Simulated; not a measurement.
# PbTiO3Mn2Ge2Mg2, a composed functional: a self-consistent calculation at fixed positions

Program: an electronic-structure code (development build), plane waves with its own PAW datasets. The cell is a stack of two films. It was generated, and needn't be a real material.

## Input

Lengths are in Å, energies in eV and positions fractional. Keys for the starting density, mixing and convergence are left out.

```yaml
crystal:
  lattice:
    - [3.843205, -0.01394, 0.04206]
    - [-0.01394, 4.033992, 0.026678]
    - [0.116975, 0.074195, 11.302374]
  atoms:
    - { symbol: Pb, position: [0.658292, 0.33789, 0.095904] }
    - { symbol: Ti, position: [0.106377, 0.882682, 0.254202] }
    - { symbol: O, position: [0.128226, 0.910469, 0.068084] }
    - { symbol: O, position: [0.638381, 0.961914, 0.283593] }
    - { symbol: O, position: [0.187142, 0.323702, 0.26163] }
    - { symbol: Mn, position: [0.257109, 0.371595, 0.927731] }
    - { symbol: Mn, position: [0.786113, 0.899044, 0.914449] }
    - { symbol: Ge, position: [0.751763, 0.382777, 0.443209] }
    - { symbol: Ge, position: [0.253878, 0.957254, 0.744768] }
    - { symbol: Mg, position: [0.746318, 0.356656, 0.695562] }
    - { symbol: Mg, position: [0.277671, 0.860113, 0.52459] }
kpoints:
  mp_grid: { grid: [5, 5, 2], shift: [0.0, 0.0, 0.5] }
magnetization:
  spin_polarized: false
scf:
  occupations: { method: fermi_dirac, width: 0.0319 }
  lower_state_search: "off"
hamiltonian:
  pseudopotentials: { kind: paw }
  xc: { exchange: r2scan, correlation: pbe }
basis:
  ecutwfc: 500
```

## Result

- Free energy: -36388.1831 eV per cell, -3308.0166 eV per atom (its zero depends on the PAW datasets)
- Energy extrapolated to zero smearing: -36388.1662 eV per cell
- Valence electrons: 122
- k-points at the start of the run: 25
- Spin: not polarised

Electrons near each atom are the smooth valence density's integral over a sphere (radii in Å: Pb 1.40, Ti 1.40, O 0.95, Mn 1.40, Ge 1.40, Mg 1.40). The spheres may overlap, only waves up to 11 Å⁻¹ are summed, and the values aren't ionic charges.

| Atom | Electrons |
|---|---|
| Pb 1 | 12.06 |
| Ti 2 | 11.66 |
| O 3 | 5.61 |
| O 4 | 5.72 |
| O 5 | 5.72 |
| Mn 6 | 14.32 |
| Mn 7 | 14.30 |
| Ge 8 | 12.64 |
| Ge 9 | 13.09 |
| Mg 10 | 8.94 |
| Mg 11 | 8.90 |

Long-wave Fourier components of the smooth valence density, as its integral over the cell times exp(-iG·r), in electrons:

| h k l | d, Å | Re | Im |
|---|---|---|---|
| 0 0 1 | 11.300 | 14.0 | 0.22 |
| 0 0 2 | 5.650 | 0.12 | 10.2 |
| 0 1 0 | 4.034 | 12.5 | -9.26 |
| 1 0 0 | 3.842 | 4.23 | -2.11 |
| 0 1 1 | 3.815 | 2.11 | 0.21 |
| 0 1 -1 | 3.783 | 4.98 | -6.04 |
| 0 0 3 | 3.767 | 1.35 | 5.99 |
| 1 0 1 | 3.662 | 7.00 | -6.26 |
| 1 0 -1 | 3.614 | -2.01 | 0.65 |
| 0 1 2 | 3.304 | -16.3 | -2.20 |
| 0 1 -2 | 3.262 | -13.3 | -3.02 |
| 1 0 2 | 3.209 | -6.84 | 12.7 |
| 1 0 -2 | 3.146 | -1.62 | 6.00 |
| 0 0 4 | 2.825 | 17.7 | 17.2 |

This state isn't known to be the ground state.
